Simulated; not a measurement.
# Nd2Cl2Mo2O8, PBE: a self-consistent calculation at fixed positions

Program: an electronic-structure code (development build), plane waves with its own PAW datasets. The cell is a known structure type with other elements put in, then strained and with its atoms displaced. It was generated, and needn't be a real material.

## Input

Lengths are in Å, energies in eV and positions fractional. Keys for the starting density, mixing and convergence are left out.

```yaml
crystal:
  lattice:
    - [4.873076, 3.395333, -0.060418]
    - [5.021872, -3.605729, -0.168826]
    - [2.095653, -0.139412, -6.538696]
  atoms:
    - { symbol: Nd, position: [0.222331, 0.218248, 0.889715] }
    - { symbol: Nd, position: [0.787466, 0.779444, 0.106397] }
    - { symbol: Cl, position: [0.012269, 0.013103, 0.233123] }
    - { symbol: Cl, position: [0.995227, 0.988818, 0.761983] }
    - { symbol: Mo, position: [0.363755, 0.359349, 0.266203] }
    - { symbol: Mo, position: [0.629302, 0.638627, 0.732327] }
    - { symbol: O, position: [0.291843, 0.295818, 0.536423] }
    - { symbol: O, position: [0.706088, 0.71197, 0.478477] }
    - { symbol: O, position: [0.459691, 0.44876, 0.793848] }
    - { symbol: O, position: [0.543798, 0.53433, 0.199029] }
    - { symbol: O, position: [0.519902, 0.891047, 0.845843] }
    - { symbol: O, position: [0.117058, 0.491805, 0.153077] }
    - { symbol: O, position: [0.498196, 0.105, 0.152078] }
    - { symbol: O, position: [0.876759, 0.515727, 0.852294] }
kpoints:
  mp_grid: { grid: [3, 3, 3], shift: [0.0, 0.0, 0.0] }
magnetization:
  spin_polarized: false
scf:
  occupations: { method: fermi_dirac }
  lower_state_search: "off"
hamiltonian:
  pseudopotentials: { kind: paw }
  xc: pbe
basis:
  ecutwfc: 420
```

## Result

- Free energy: -31281.5253 eV per cell, -2234.3947 eV per atom (its zero depends on the PAW datasets)
- Energy extrapolated to zero smearing: -31280.9252 eV per cell
- Valence electrons: 118
- k-points at the start of the run: 14
- Spin: not polarised

Electrons near each atom are the smooth valence density's integral over a sphere (radii in Å: Nd 1.40, Cl 1.28, Mo 1.40, O 0.95). The spheres may overlap, only waves up to 11 Å⁻¹ are summed, and the values aren't ionic charges.

| Atom | Electrons |
|---|---|
| Nd 1 | 11.73 |
| Nd 2 | 11.72 |
| Cl 3 | 6.32 |
| Cl 4 | 6.31 |
| Mo 5 | 15.02 |
| Mo 6 | 15.19 |
| O 7 | 5.77 |
| O 8 | 5.87 |
| O 9 | 5.89 |
| O 10 | 5.89 |
| O 11 | 5.80 |
| O 12 | 5.93 |
| O 13 | 5.79 |
| O 14 | 5.88 |

Long-wave Fourier components of the smooth valence density, as its integral over the cell times exp(-iG·r), in electrons:

| h k l | d, Å | Re | Im |
|---|---|---|---|
| 0 0 1 | 6.486 | 21.7 | 0.79 |
| 0 1 0 | 5.686 | -14.6 | -0.29 |
| 1 0 0 | 5.519 | -15.8 | 0.15 |
| 0 1 1 | 4.842 | -2.54 | 0.04 |
| 1 1 0 | 4.675 | -27.5 | 1.04 |
| 1 0 1 | 4.607 | -2.10 | -0.47 |
| 1 1 1 | 4.564 | 17.0 | 0.03 |
| 1 0 -1 | 3.890 | 8.82 | 1.49 |
| 0 1 -1 | 3.871 | 8.90 | 0.01 |
| 1 -1 0 | 3.497 | 47.0 | -0.60 |
| 1 1 -1 | 3.314 | -30.3 | 0.77 |
| 0 0 2 | 3.243 | -25.6 | -1.45 |
| 1 1 2 | 3.198 | -5.73 | -0.72 |
| 0 1 2 | 3.132 | 16.2 | 1.58 |

This state isn't known to be the ground state.
